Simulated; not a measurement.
# O2AgCu, HSE06: a self-consistent calculation at fixed positions

Program: an electronic-structure code (development build), plane waves with its own PAW datasets. The cell is strained, with displaced atoms. It was generated, and needn't be a real material.

## Input

Lengths are in Å, energies in eV and positions fractional. Keys for the starting density, mixing and convergence are left out.

```yaml
crystal:
  lattice:
    - [0.014527, 2.862202, -0.001323]
    - [3.097169, -1.41539, -0.010413]
    - [1.873671, 0.01201, -5.694867]
  atoms:
    - { symbol: O, position: [0.136191, 0.268169, 0.300023] }
    - { symbol: O, position: [0.901163, 0.709369, 0.687806] }
    - { symbol: Ag, position: [0.980924, 0.994118, 0.99494] }
    - { symbol: Cu, position: [0.4868, 0.981376, 0.517842], spin: 1.0 }
kpoints:
  mp_grid: { grid: [4, 4, 2], shift: [0, 0, 0] }
magnetization:
  spin_polarized: true
scf:
  occupations: { method: fermi_dirac }
hamiltonian:
  pseudopotentials: { kind: paw }
  xc: hse06
basis:
  ecutwfc: 420
```

## Result

The hybrid ran on the mesh above. Its free energy and density were then corrected to a 7×6×3 mesh, by adding the change that a PBE run showed between the two meshes.

- Free energy: -15347.8341 eV per cell, -3836.9585 eV per atom (its zero depends on the PAW datasets)
- Valence electrons: 50
- k-points at the start of the run: 20
- Spin: collinear, with every site's spin moment under 0.01 μB

Electrons near each atom are the smooth valence density's integral over a sphere (radii in Å: O 0.95, Ag 1.40, Cu 1.40). The spheres may overlap, only waves up to 11 Å⁻¹ are summed, and the values aren't ionic charges.

| Atom | Electrons |
|---|---|
| O 1 | 5.56 |
| O 2 | 5.71 |
| Ag 3 | 17.91 |
| Cu 4 | 19.58 |

Long-wave Fourier components of the smooth valence density, as the integral over the cell of the density times exp(-iG·r), in electrons:

| h k l | d, Å | Re | Im |
|---|---|---|---|
| 0 0 1 | 5.688 | -4.34 | 2.30 |
| 0 1 1 | 3.036 | -9.29 | -0.04 |
| 0 1 0 | 2.945 | 25.0 | 2.04 |
| 0 0 2 | 2.844 | 19.3 | -2.83 |
| 1 0 0 | 2.584 | 3.66 | -0.44 |
| 1 -1 0 | 2.565 | 1.85 | 0.56 |
| 1 0 1 | 2.487 | 17.0 | 1.83 |
| 0 1 2 | 2.473 | 29.6 | 0.54 |
| 1 -1 -1 | 2.468 | 16.5 | 3.25 |
| 0 1 -1 | 2.332 | 4.97 | -2.60 |
| 1 0 -1 | 2.238 | 24.4 | 2.79 |
| 1 -1 1 | 2.227 | 26.0 | -1.31 |
| 1 0 2 | 2.061 | -3.61 | 3.27 |
| 1 -1 -2 | 2.049 | -1.68 | -2.23 |

This state isn't known to be the ground state.
